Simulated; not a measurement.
# KF6RhRb2, PBE: a self-consistent calculation at fixed positions

Program: an electronic-structure code (development build), plane waves with its own PAW datasets. The cell is strained, with displaced atoms. It was generated, and needn't be a real material.

## Input

Lengths are in Å, energies in eV and positions fractional. Keys for the starting density, mixing and convergence are left out.

```yaml
crystal:
  lattice:
    - [-0.086442, 4.303961, 4.434225]
    - [4.332474, 0.017486, 4.330297]
    - [4.467975, 4.335534, -0.118015]
  atoms:
    - { symbol: K, position: [0.494853, 0.474901, 0.51929] }
    - { symbol: F, position: [0.768343, 0.232619, 0.234072] }
    - { symbol: F, position: [0.204975, 0.788265, 0.242923] }
    - { symbol: F, position: [0.219526, 0.781943, 0.779155] }
    - { symbol: F, position: [0.779939, 0.222062, 0.782472] }
    - { symbol: F, position: [0.244047, 0.20929, 0.78231] }
    - { symbol: F, position: [0.754935, 0.783732, 0.252311] }
    - { symbol: Rh, position: [0.990505, 0.992865, 0.006863] }
    - { symbol: Rb, position: [0.255472, 0.250231, 0.253484] }
    - { symbol: Rb, position: [0.769125, 0.755957, 0.738144] }
kpoints:
  mp_grid: { grid: [4, 4, 4], shift: [0.0, 0.0, 0.0] }
magnetization:
  spin_polarized: true
scf:
  occupations: { method: fermi_dirac }
hamiltonian:
  pseudopotentials: { kind: paw }
  xc: pbe
total_charge: 2
basis:
  ecutwfc: 420
```

## Result

- Free energy: -19340.4766 eV per cell, -1934.0477 eV per atom (its zero depends on the PAW datasets)
- Energy extrapolated to zero smearing: -19340.3920 eV per cell
- Valence electrons: 84
- k-points at the start of the run: 36
- Spin: collinear
- Total spin moment of the cell: about 2.0 μB

Electrons near each atom are the smooth valence density's integral over a sphere (radii in Å: K 1.40, F 0.96, Rh 1.40, Rb 1.40). The spheres may overlap, only waves up to 11 Å⁻¹ are summed, and the values aren't ionic charges. The spin moments are the program's own, from other spheres that don't overlap.

| Atom | Electrons | Spin moment, μB |
|---|---|---|
| K 1 | 7.94 | 0.00 |
| F 2 | 6.58 | 0.08 |
| F 3 | 6.60 | 0.15 |
| F 4 | 6.60 | 0.12 |
| F 5 | 6.64 | 0.16 |
| F 6 | 6.58 | 0.07 |
| F 7 | 6.58 | 0.11 |
| Rh 8 | 16.27 | 0.96 |
| Rb 9 | 7.41 | 0.00 |
| Rb 10 | 7.41 | 0.00 |

Long-wave Fourier components of the smooth valence density, as its integral over the cell times exp(-iG·r), in electrons:

| h k l | d, Å | Re | Im |
|---|---|---|---|
| 0 0 1 | 5.184 | 10.8 | -0.12 |
| 1 0 0 | 5.134 | 12.7 | 0.75 |
| 1 1 1 | 5.007 | 12.5 | -0.12 |
| 0 1 0 | 4.980 | 14.6 | -0.64 |
| 0 1 1 | 4.439 | 20.3 | -1.25 |
| 1 1 0 | 4.437 | 20.3 | 3.55 |
| 1 0 1 | 4.311 | 20.7 | -0.75 |
| 1 0 -1 | 3.220 | 14.4 | 0.31 |
| 1 1 2 | 3.110 | 14.3 | -0.09 |
| 0 1 -1 | 3.096 | 14.5 | 0.06 |
| 2 1 1 | 3.088 | 14.3 | 1.44 |
| 1 -1 0 | 3.075 | 14.7 | -2.87 |
| 1 2 1 | 3.063 | 14.3 | 2.04 |
| 0 1 2 | 2.716 | 1.08 | 0.61 |

This state isn't known to be the ground state.
